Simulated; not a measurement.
# K4HgP2O4Tl2Al2, a composed functional: a self-consistent calculation at fixed positions

Program: an electronic-structure code (development build), plane waves with its own PAW datasets. The cell is a stack of two films. It was generated, and needn't be a real material.

## Input

Lengths are in Å, energies in eV and positions fractional. Keys for the starting density, mixing and convergence are left out.

```yaml
crystal:
  lattice:
    - [5.508289, -0.045159, -0.024923]
    - [2.7011, -4.742662, -0.006472]
    - [-0.063125, -0.016494, 14.054916]
  atoms:
    - { symbol: K, position: [0.352235, 0.660337, 0.050535] }
    - { symbol: K, position: [0.34304, 0.655849, 0.482706] }
    - { symbol: Hg, position: [0.677229, 0.987026, 0.585594] }
    - { symbol: P, position: [0.018413, 0.32599, 0.114079] }
    - { symbol: P, position: [0.677966, 0.99428, 0.419511] }
    - { symbol: K, position: [0.019884, 0.317793, 0.351093] }
    - { symbol: K, position: [0.676336, 0.990648, 0.192085] }
    - { symbol: O, position: [0.450224, 0.478369, 0.747317] }
    - { symbol: O, position: [0.293131, 0.804398, 0.904513] }
    - { symbol: O, position: [0.45113, 0.982239, 0.750607] }
    - { symbol: O, position: [0.951635, 0.984641, 0.75369] }
    - { symbol: Tl, position: [0.635278, 0.142321, 0.944536] }
    - { symbol: Tl, position: [0.961702, 0.470068, 0.865247] }
    - { symbol: Al, position: [0.626825, 0.144254, 0.713977] }
    - { symbol: Al, position: [0.273891, 0.821901, 0.789981] }
kpoints:
  mp_grid: { grid: [4, 4, 2], shift: [0.0, 0.0, 0.0] }
magnetization:
  spin_polarized: false
scf:
  occupations: { method: fermi_dirac, width: 0.0285 }
  lower_state_search: "off"
hamiltonian:
  pseudopotentials: { kind: paw }
  xc:
    exchange: { pbe: { weight: 1.0, kappa: 0.712, mu: 0.1233 } }
    correlation: pbesol
basis:
  ecutwfc: 420
```

## Result

- Free energy: -47088.3272 eV per cell, -3139.2218 eV per atom (its zero depends on the PAW datasets)
- Energy extrapolated to zero smearing: -47088.3150 eV per cell
- Valence electrons: 122
- k-points at the start of the run: 20
- Spin: not polarised

Electrons near each atom are the smooth valence density's integral over a sphere (radii in Å: K 1.40, Hg 1.40, P 1.39, O 0.95, Tl 1.40, Al 1.40). The spheres may overlap, only waves up to 11 Å⁻¹ are summed, and the values aren't ionic charges.

| Atom | Electrons |
|---|---|
| K 1 | 8.05 |
| K 2 | 7.85 |
| Hg 3 | 18.94 |
| P 4 | 4.11 |
| P 5 | 4.45 |
| K 6 | 7.85 |
| K 7 | 7.85 |
| O 8 | 5.82 |
| O 9 | 5.72 |
| O 10 | 5.80 |
| O 11 | 5.89 |
| Tl 12 | 11.15 |
| Tl 13 | 11.13 |
| Al 14 | 6.11 |
| Al 15 | 5.92 |

Long-wave Fourier components of the smooth valence density, as its integral over the cell times exp(-iG·r), in electrons:

| h k l | d, Å | Re | Im |
|---|---|---|---|
| 0 0 1 | 14.055 | 5.49 | 26.1 |
| 0 0 2 | 7.027 | 5.42 | 6.82 |
| 1 0 0 | 4.764 | -14.3 | 13.7 |
| 1 1 0 | 4.751 | -1.53 | 19.1 |
| 0 1 0 | 4.720 | 20.0 | 0.25 |
| 0 0 3 | 4.685 | -8.03 | 3.39 |
| 1 0 -1 | 4.524 | 6.71 | -0.55 |
| 1 1 -1 | 4.510 | 15.5 | -12.4 |
| 1 0 1 | 4.500 | 1.48 | -17.3 |
| 1 1 1 | 4.492 | -0.66 | -4.83 |
| 0 1 1 | 4.478 | -16.7 | 4.84 |
| 0 1 -1 | 4.471 | -8.06 | -10.9 |
| 1 0 -2 | 3.960 | -20.8 | -15.6 |
| 1 1 -2 | 3.948 | -8.99 | 6.43 |

This state isn't known to be the ground state.
